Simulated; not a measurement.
# Pt6Rb2, PBE: a self-consistent calculation at fixed positions

Program: an electronic-structure code (development build), plane waves with its own PAW datasets. The cell is a known structure type with other elements put in, then strained and with its atoms displaced. It was generated, and needn't be a real material.

## Input

Lengths are in Å, energies in eV and positions fractional. Keys for the starting density, mixing and convergence are left out.

```yaml
crystal:
  lattice:
    - [0.001544, -0.00605, 6.937303]
    - [5.717261, -4.0177, 3.473416]
    - [5.711125, 4.011168, -3.470878]
  atoms:
    - { symbol: Pt, position: [0.02167, 0.455785, 0.538325] }
    - { symbol: Pt, position: [0.475356, 0.009885, 0.45563] }
    - { symbol: Pt, position: [0.921265, 0.074523, 0.462518] }
    - { symbol: Pt, position: [0.580927, 0.531772, 0.007584] }
    - { symbol: Pt, position: [0.034784, 0.538744, 0.011624] }
    - { symbol: Rb, position: [0.455379, 0.992944, 0.952833] }
    - { symbol: Rb, position: [0.011376, 0.003655, 0.040514] }
    - { symbol: Pt, position: [0.459213, 0.475025, 0.49175] }
kpoints:
  mp_grid: { grid: [4, 3, 3], shift: [0.5, 0.0, 0.5] }
magnetization:
  spin_polarized: false
scf:
  occupations: { method: cold, width: 0.0527 }
  lower_state_search: "off"
hamiltonian:
  pseudopotentials: { kind: paw }
  xc: pbe
basis:
  ecutwfc: 420
```

## Result

- Free energy: -81656.8106 eV per cell, -10207.1013 eV per atom (its zero depends on the PAW datasets)
- Energy extrapolated to zero smearing: -81656.8168 eV per cell
- Valence electrons: 126
- k-points at the start of the run: 18
- Spin: not polarised

Electrons near each atom are the smooth valence density's integral over a sphere (radii in Å: Pt 1.40, Rb 1.40). The spheres may overlap, only waves up to 11 Å⁻¹ are summed, and the values aren't ionic charges.

| Atom | Electrons |
|---|---|
| Pt 1 | 16.41 |
| Pt 2 | 16.47 |
| Pt 3 | 16.47 |
| Pt 4 | 16.49 |
| Pt 5 | 16.46 |
| Rb 6 | 7.45 |
| Rb 7 | 7.45 |
| Pt 8 | 16.40 |

Long-wave Fourier components of the smooth valence density, as its integral over the cell times exp(-iG·r), in electrons:

| h k l | d, Å | Re | Im |
|---|---|---|---|
| 0 1 0 | 6.570 | -17.8 | -7.97 |
| 0 0 1 | 6.563 | -16.7 | -6.86 |
| 1 1 0 | 5.931 | -2.95 | -3.11 |
| 1 0 -1 | 5.929 | 1.51 | 1.70 |
| 0 1 1 | 5.714 | -16.4 | 13.1 |
| 1 1 -1 | 5.252 | -2.17 | -2.09 |
| 1 0 0 | 5.243 | 0.51 | 0.75 |
| 0 1 -1 | 4.011 | -13.7 | 25.4 |
| 1 2 0 | 3.869 | 1.92 | -8.51 |
| 1 0 -2 | 3.865 | 1.25 | 16.2 |
| 1 -1 -1 | 3.864 | 2.67 | -15.8 |
| 1 1 1 | 3.862 | -0.20 | -13.2 |
| 2 1 -1 | 3.469 | -7.36 | 27.2 |
| 0 2 1 | 3.443 | -14.0 | -13.4 |

This state isn't known to be the ground state.
